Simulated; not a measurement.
# H3MgRb, a composed functional: a self-consistent calculation at fixed positions

Program: an electronic-structure code (development build), plane waves with its own PAW datasets. The cell is a known structure type with other elements put in, at an estimated volume. It was generated, and needn't be a real material.

## Input

Lengths are in Å, energies in eV and positions fractional. Keys for the starting density, mixing and convergence are left out.

```yaml
crystal:
  lattice:
    - [4.210054, 0.0, 0.0]
    - [0.0, 4.210054, 0.0]
    - [0.0, 0.0, 4.210054]
  atoms:
    - { symbol: H, position: [0.0, 0.5, 0.5] }
    - { symbol: H, position: [0.5, 0.0, 0.5] }
    - { symbol: H, position: [0.5, 0.5, 0.0] }
    - { symbol: Mg, position: [0.5, 0.5, 0.5] }
    - { symbol: Rb, position: [0.0, 0.0, 0.0] }
kpoints:
  mp_grid: { grid: [4, 4, 4], shift: [0.0, 0.0, 0.0] }
magnetization:
  spin_polarized: false
scf:
  occupations: { method: fermi_dirac }
  lower_state_search: "off"
hamiltonian:
  pseudopotentials: { kind: paw }
  xc:
    exchange: { pbe: { weight: 1.0, kappa: 1.193, mu: 0.2587 } }
    correlation: { pbe: { weight: 1.0, beta: 0.046 } }
basis:
  ecutwfc: 420
```

## Result

- Free energy: -5285.4453 eV per cell, -1057.0891 eV per atom (its zero depends on the PAW datasets)
- Energy extrapolated to zero smearing: -5285.4453 eV per cell
- Valence electrons: 22
- k-points at the start of the run: 10
- Spin: not polarised

Electrons near each atom are the smooth valence density's integral over a sphere (radii in Å: H 0.66, Mg 1.40, Rb 1.40). The spheres may overlap, only waves up to 11 Å⁻¹ are summed, and the values aren't ionic charges.

| Atom | Electrons |
|---|---|
| H 1 | 0.66 |
| H 2 | 0.66 |
| H 3 | 0.66 |
| Mg 4 | 8.84 |
| Rb 5 | 7.49 |

Long-wave Fourier components of the smooth valence density, as the integral over the cell of the density times exp(-iG·r), in electrons:

| h k l | d, Å | Re | Im |
|---|---|---|---|
| 0 0 1 | 4.210 | -3.13 | 0.00 |
| 0 1 0 | 4.210 | -3.13 | 0.00 |
| 1 0 0 | 4.210 | -3.13 | 0.00 |
| 0 1 1 | 2.977 | 10.3 | 0.00 |
| 0 1 -1 | 2.977 | 10.3 | 0.00 |
| 1 0 1 | 2.977 | 10.3 | 0.00 |
| 1 0 -1 | 2.977 | 10.3 | 0.00 |
| 1 1 0 | 2.977 | 10.3 | 0.00 |
| 1 -1 0 | 2.977 | 10.3 | 0.00 |
| 1 1 1 | 2.431 | -1.42 | 0.00 |
| 1 1 -1 | 2.431 | -1.42 | 0.00 |
| 1 -1 1 | 2.431 | -1.42 | 0.00 |
| 1 -1 -1 | 2.431 | -1.42 | 0.00 |
| 0 0 2 | 2.105 | 9.74 | 0.00 |

This state isn't known to be the ground state.
